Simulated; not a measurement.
# Te4Cu2W2, PBE: a self-consistent calculation at fixed positions

Program: an electronic-structure code (development build), plane waves with its own PAW datasets. The cell is a known structure type with other elements put in, then strained and with its atoms displaced. It was generated, and needn't be a real material.

## Input

Lengths are in Å, energies in eV and positions fractional. Keys for the starting density, mixing and convergence are left out.

```yaml
crystal:
  lattice:
    - [-0.027122, 5.879061, -0.020317]
    - [5.848751, -0.027122, -0.021792]
    - [2.932337, 2.946035, -6.050419]
  atoms:
    - { symbol: Te, position: [0.369226, 0.381376, 0.749834] }
    - { symbol: Te, position: [0.622514, 0.127996, 0.244016] }
    - { symbol: Te, position: [0.904983, 0.883974, 0.739463] }
    - { symbol: Te, position: [0.110469, 0.597955, 0.270049] }
    - { symbol: Cu, position: [0.980486, 0.022561, 0.012675] }
    - { symbol: Cu, position: [0.735004, 0.246411, 0.494593] }
    - { symbol: W, position: [0.499682, 0.488944, 0.997324] }
    - { symbol: W, position: [0.259548, 0.777911, 0.501604] }
kpoints:
  mp_grid: { grid: [4, 4, 3], shift: [0.0, 0.0, 0.5] }
magnetization:
  spin_polarized: false
scf:
  occupations: { method: cold, width: 0.1382 }
  lower_state_search: "off"
hamiltonian:
  pseudopotentials: { kind: paw }
  xc: pbe
basis:
  ecutwfc: 420
```

## Result

- Free energy: -61933.8681 eV per cell, -7741.7335 eV per atom (its zero depends on the PAW datasets)
- Energy extrapolated to zero smearing: -61933.8720 eV per cell
- Valence electrons: 130
- k-points at the start of the run: 26
- Spin: not polarised

Electrons near each atom are the smooth valence density's integral over a sphere (radii in Å: Te 1.40, Cu 1.40, W 1.40). The spheres may overlap, only waves up to 11 Å⁻¹ are summed, and the values aren't ionic charges.

| Atom | Electrons |
|---|---|
| Te 1 | 14.41 |
| Te 2 | 14.57 |
| Te 3 | 14.40 |
| Te 4 | 14.26 |
| Cu 5 | 18.61 |
| Cu 6 | 18.62 |
| W 7 | 12.53 |
| W 8 | 12.73 |

Long-wave Fourier components of the smooth valence density, as its integral over the cell times exp(-iG·r), in electrons:

| h k l | d, Å | Re | Im |
|---|---|---|---|
| 0 0 1 | 6.029 | -2.18 | -1.60 |
| 1 0 1 | 5.298 | 9.76 | -3.20 |
| 0 1 1 | 5.277 | 1.97 | 1.26 |
| 1 0 0 | 5.270 | 6.27 | 6.60 |
| 0 1 0 | 5.247 | 6.81 | -11.5 |
| 1 -1 0 | 4.165 | -0.61 | 1.16 |
| 1 1 1 | 4.127 | 0.41 | 3.30 |
| 1 -1 -1 | 3.428 | 45.7 | -35.3 |
| 1 -1 1 | 3.426 | 48.4 | 46.3 |
| 1 1 2 | 3.421 | 46.3 | -42.7 |
| 1 1 0 | 3.390 | 46.8 | 40.9 |
| 1 0 2 | 3.329 | 5.09 | 8.41 |
| 0 1 2 | 3.324 | 9.22 | -14.2 |
| 1 0 -1 | 3.308 | 3.83 | -4.15 |

This state isn't known to be the ground state.
